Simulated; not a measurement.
# V2Cl4, PBE +U: a self-consistent calculation at fixed positions

Program: an electronic-structure code (development build), plane waves with its own PAW datasets. The cell is a known structure type with other elements put in, at an estimated volume. It was generated, and needn't be a real material.

## Input

Lengths are in Å, energies in eV and positions fractional. Keys for the starting density, mixing and convergence are left out.

```yaml
crystal:
  lattice:
    - [3.60358286, 0.0, 0.0]
    - [-3.60358286, 6.24159163, 0.0]
    - [-1.80179143, 1.04026227, 5.86870736]
  atoms:
    - { symbol: V, position: [0.0, 0.0, 0.0] }
    - { symbol: V, position: [0.0, 0.5, 0.0] }
    - { symbol: Cl, position: [0.58913, 0.205435, 0.7674] }
    - { symbol: Cl, position: [0.58913, 0.705435, 0.7674] }
    - { symbol: Cl, position: [0.41087, 0.294565, 0.2326] }
    - { symbol: Cl, position: [0.41087, 0.794565, 0.2326] }
kpoints:
  mp_grid: { grid: [6, 3, 3], shift: [0.5, 0.0, 0.5] }
magnetization:
  spin_polarized: false
scf:
  occupations: { method: fermi_dirac, width: 0.0115 }
hamiltonian:
  pseudopotentials: { kind: paw }
  xc: pbe
  hubbard:
    projectors: all-electron-ortho-atomic
    sites: [{ species: V, l: d, u_eff: 3.16 }]
basis:
  ecutwfc: 420
```

## Result

- Free energy: -10142.2318 eV per cell, -1690.3720 eV per atom (its zero depends on the PAW datasets)
- Energy extrapolated to zero smearing: -10142.2318 eV per cell
- Valence electrons: 54
- k-points at the start of the run: 27
- Spin: not polarised

Electrons near each atom are the smooth valence density's integral over a sphere (radii in Å: V 1.40, Cl 1.28). The spheres may overlap, only waves up to 11 Å⁻¹ are summed, and the values aren't ionic charges.

| Atom | Electrons |
|---|---|
| V 1 | 11.95 |
| V 2 | 11.95 |
| Cl 3 | 6.29 |
| Cl 4 | 6.29 |
| Cl 5 | 6.29 |
| Cl 6 | 6.29 |

Eigenvalues of the Hubbard occupation matrices (for one spin):

- V 1 3d: 0.06 0.13 0.16 0.54 0.96
- V 2 3d: 0.06 0.13 0.16 0.54 0.96

Long-wave Fourier components of the smooth valence density, as the integral over the cell of the density times exp(-iG·r), in electrons:

| h k l | d, Å | Re | Im |
|---|---|---|---|
| 0 0 1 | 5.869 | 25.0 | 0.00 |
| 0 2 0 | 3.073 | 4.51 | 0.00 |
| 1 0 0 | 3.073 | 4.63 | 0.00 |
| 1 -2 -1 | 3.073 | 4.51 | 0.00 |
| 0 2 1 | 2.941 | 22.2 | 0.00 |
| 1 0 -1 | 2.941 | 22.2 | 0.00 |
| 1 -2 0 | 2.941 | 22.2 | 0.00 |
| 0 0 2 | 2.934 | 3.32 | 0.00 |
| 0 2 -1 | 2.546 | 7.96 | 0.00 |
| 1 -2 -2 | 2.546 | 7.96 | 0.00 |
| 1 0 1 | 2.546 | 8.23 | 0.00 |
| 1 0 -2 | 2.336 | 21.8 | 0.00 |
| 1 -2 1 | 2.336 | 22.0 | 0.00 |
| 0 2 2 | 2.336 | 22.0 | 0.00 |

This state isn't known to be the ground state.
